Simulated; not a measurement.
# K2ScF6Na, r2SCAN: a self-consistent calculation at fixed positions

Program: an electronic-structure code (development build), plane waves with its own PAW datasets. The cell is a slab in vacuum. It was generated, and needn't be a real material.

## Input

Lengths are in Å, energies in eV and positions fractional. Keys for the starting density, mixing and convergence are left out.

```yaml
crystal:
  lattice:
    - [6.078474, 0.0, 0.0]
    - [-3.027748, -5.182377, 0.0]
    - [0.0, 0.0, 20.67694665]
  atoms:
    - { symbol: K, position: [0.383983, 0.636687, 0.46983926] }
    - { symbol: K, position: [0.052514, 0.017277, 0.58293153] }
    - { symbol: Sc, position: [0.031022, 0.968542, 0.41108584] }
    - { symbol: F, position: [0.366544, 0.136748, 0.46726464] }
    - { symbol: F, position: [0.883374, 0.129544, 0.45960147] }
    - { symbol: F, position: [0.058493, 0.524025, 0.58891416] }
    - { symbol: F, position: [0.52841, 0.516361, 0.58513395] }
    - { symbol: F, position: [0.555601, 0.999025, 0.58673844] }
    - { symbol: F, position: [0.889888, 0.674827, 0.46185244] }
    - { symbol: Na, position: [0.706951, 0.34172, 0.52345881] }
kpoints:
  mp_grid: { grid: [4, 4, 1], shift: [0.5, 0.0, 0.0] }
magnetization:
  spin_polarized: false
scf:
  occupations: { method: gaussian, width: 0.2438 }
  lower_state_search: "off"
hamiltonian:
  pseudopotentials: { kind: paw }
  xc: r2scan
efield:
  axis: 3
  dipole_correction: true
  amplitude: -0.299
basis:
  ecutwfc: 500
```

## Result

- Free energy: -11579.6692 eV per cell, -1157.9669 eV per atom (its zero depends on the PAW datasets)
- Energy extrapolated to zero smearing: -11579.5451 eV per cell
- Valence electrons: 80
- k-points at the start of the run: 8
- Spin: not polarised

Electrons near each atom are the smooth valence density's integral over a sphere (radii in Å: K 1.40, Sc 1.40, F 0.96, Na 1.40). The spheres may overlap, only waves up to 11 Å⁻¹ are summed, and the values aren't ionic charges.

| Atom | Electrons |
|---|---|
| K 1 | 7.80 |
| K 2 | 7.78 |
| Sc 3 | 9.99 |
| F 4 | 6.70 |
| F 5 | 6.72 |
| F 6 | 6.58 |
| F 7 | 6.60 |
| F 8 | 6.58 |
| F 9 | 6.75 |
| Na 10 | 8.56 |

Long-wave Fourier components of the smooth valence density, as its integral over the cell times exp(-iG·r), in electrons:

| h k l | d, Å | Re | Im |
|---|---|---|---|
| 0 0 1 | 20.677 | -72.5 | 4.73 |
| 0 0 2 | 10.338 | 52.7 | -7.16 |
| 0 0 3 | 6.892 | -27.2 | 5.55 |
| 1 0 0 | 5.248 | 6.51 | 3.77 |
| 1 -1 0 | 5.238 | 5.65 | -6.79 |
| 0 1 0 | 5.182 | 5.66 | -2.57 |
| 0 0 4 | 5.169 | 3.28 | 0.43 |
| 1 0 1 | 5.087 | -6.19 | -9.31 |
| 1 0 -1 | 5.087 | -4.00 | 1.27 |
| 1 -1 1 | 5.078 | -6.17 | 1.15 |
| 1 -1 -1 | 5.078 | -2.72 | 11.9 |
| 0 1 1 | 5.027 | -2.93 | -2.53 |
| 0 1 -1 | 5.027 | -5.81 | 8.39 |
| 1 0 2 | 4.680 | 3.56 | 13.6 |

This state isn't known to be the ground state.
